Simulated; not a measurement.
# As2Ir2Nb8, r2SCAN: a self-consistent calculation at fixed positions

Program: an electronic-structure code (development build), plane waves with its own PAW datasets. The cell is a known structure type with other elements put in, then strained and with its atoms displaced. It was generated, and needn't be a real material.

## Input

Lengths are in Å, energies in eV and positions fractional. Keys for the starting density, mixing and convergence are left out.

```yaml
crystal:
  lattice:
    - [6.112337, 0.099925, 0.063594]
    - [0.099925, 6.247893, -0.041896]
    - [0.051931, -0.034213, 5.001703]
  atoms:
    - { symbol: As, position: [0.499912, 0.49262, 0.247707] }
    - { symbol: As, position: [0.512831, 0.506111, 0.752359] }
    - { symbol: Ir, position: [0.008476, 0.004267, 0.246661] }
    - { symbol: Ir, position: [0.998891, 0.99601, 0.755077] }
    - { symbol: Nb, position: [0.161456, 0.651932, 0.010821] }
    - { symbol: Nb, position: [0.332956, 0.157256, 0.009356] }
    - { symbol: Nb, position: [0.828937, 0.339708, 0.99966] }
    - { symbol: Nb, position: [0.668936, 0.833811, 0.994986] }
    - { symbol: Nb, position: [0.162449, 0.336161, 0.501186] }
    - { symbol: Nb, position: [0.3467, 0.846359, 0.492341] }
    - { symbol: Nb, position: [0.843729, 0.658674, 0.492741] }
    - { symbol: Nb, position: [0.663443, 0.170469, 0.494674] }
kpoints:
  mp_grid: { grid: [3, 3, 4], shift: [0.0, 0.0, 0.0] }
magnetization:
  spin_polarized: false
scf:
  occupations: { method: tetrahedron }
  lower_state_search: "off"
hamiltonian:
  pseudopotentials: { kind: paw }
  xc: r2scan
basis:
  ecutwfc: 500
```

## Result

- Free energy: -70139.1345 eV per cell, -5844.9279 eV per atom (its zero depends on the PAW datasets)
- Valence electrons: 168
- k-points at the start of the run: 19
- Spin: not polarised

Electrons near each atom are the smooth valence density's integral over a sphere (radii in Å: As 1.40, Ir 1.40, Nb 1.40). The spheres may overlap, only waves up to 11 Å⁻¹ are summed, and the values aren't ionic charges.

| Atom | Electrons |
|---|---|
| As 1 | 14.99 |
| As 2 | 14.94 |
| Ir 3 | 16.80 |
| Ir 4 | 16.74 |
| Nb 5 | 11.53 |
| Nb 6 | 11.57 |
| Nb 7 | 11.64 |
| Nb 8 | 11.55 |
| Nb 9 | 11.53 |
| Nb 10 | 11.52 |
| Nb 11 | 11.53 |
| Nb 12 | 11.59 |

Long-wave Fourier components of the smooth valence density, as its integral over the cell times exp(-iG·r), in electrons:

| h k l | d, Å | Re | Im |
|---|---|---|---|
| 0 1 0 | 6.245 | 2.24 | -0.94 |
| 1 0 0 | 6.109 | 3.07 | 0.96 |
| 0 0 1 | 5.000 | 1.10 | -2.17 |
| 1 1 0 | 4.440 | 29.2 | -2.10 |
| 1 -1 0 | 4.298 | 29.8 | -2.72 |
| 0 1 -1 | 3.930 | 1.19 | 0.67 |
| 1 0 1 | 3.910 | -2.04 | 0.32 |
| 0 1 1 | 3.877 | -1.46 | 0.64 |
| 1 0 -1 | 3.830 | 3.15 | 0.16 |
| 1 1 1 | 3.329 | 2.00 | 0.49 |
| 1 1 -1 | 3.311 | 0.22 | 0.45 |
| 1 -1 1 | 3.300 | 0.59 | 1.16 |
| 1 -1 -1 | 3.220 | 2.68 | -0.70 |
| 0 2 0 | 3.123 | 16.9 | -0.04 |

This state isn't known to be the ground state.
